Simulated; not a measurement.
# LaS2Cs, r2SCAN: a self-consistent calculation at fixed positions

Program: an electronic-structure code (development build), plane waves with its own PAW datasets. The cell is a known structure type with other elements put in, at an estimated volume. It was generated, and needn't be a real material.

## Input

Lengths are in Å, energies in eV and positions fractional. Keys for the starting density, mixing and convergence are left out.

```yaml
crystal:
  lattice:
    - [4.283506, 0.0, 0.0]
    - [-2.141753, 3.70963, 0.0]
    - [-2.141753, 1.236543, 7.621101]
  atoms:
    - { symbol: La, position: [0.5, 0.5, 0.5] }
    - { symbol: S, position: [0.2337, 0.7663, 0.7011] }
    - { symbol: S, position: [0.7663, 0.2337, 0.2989] }
    - { symbol: Cs, position: [0.0, 0.0, 0.0] }
kpoints:
  mp_grid: { grid: [5, 5, 3], shift: [0.0, 0.0, 0.0] }
magnetization:
  spin_polarized: false
scf:
  occupations: { method: tetrahedron }
  lower_state_search: "off"
hamiltonian:
  pseudopotentials: { kind: paw }
  xc: r2scan
basis:
  ecutwfc: 500
```

## Result

- Free energy: -13770.7654 eV per cell, -3442.6913 eV per atom (its zero depends on the PAW datasets)
- Valence electrons: 32
- k-points at the start of the run: 24
- Spin: not polarised

Electrons near each atom are the smooth valence density's integral over a sphere (radii in Å: La 1.40, S 1.32, Cs 1.40). The spheres may overlap, only waves up to 11 Å⁻¹ are summed, and the values aren't ionic charges.

| Atom | Electrons |
|---|---|
| La 1 | 8.13 |
| S 2 | 5.40 |
| S 3 | 5.40 |
| Cs 4 | 6.73 |

Long-wave Fourier components of the smooth valence density, as its integral over the cell times exp(-iG·r), in electrons:

| h k l | d, Å | Re | Im |
|---|---|---|---|
| 0 0 1 | 7.621 | -4.99 | 0.00 |
| 0 0 2 | 3.811 | 3.82 | 0.00 |
| 0 1 0 | 3.662 | -0.31 | 0.00 |
| 1 -1 -1 | 3.662 | -0.31 | 0.00 |
| 1 0 0 | 3.662 | -0.31 | 0.00 |
| 0 1 1 | 3.529 | 2.26 | 0.00 |
| 1 0 -1 | 3.529 | 2.26 | 0.00 |
| 1 -1 0 | 3.529 | 2.26 | 0.00 |
| 0 1 -1 | 3.112 | 12.8 | 0.00 |
| 1 0 1 | 3.112 | 12.8 | 0.00 |
| 1 -1 -2 | 3.112 | 12.8 | 0.00 |
| 0 1 2 | 2.881 | 1.48 | 0.00 |
| 1 0 -2 | 2.881 | 1.48 | 0.00 |
| 1 -1 1 | 2.881 | 1.48 | 0.00 |

This state isn't known to be the ground state.
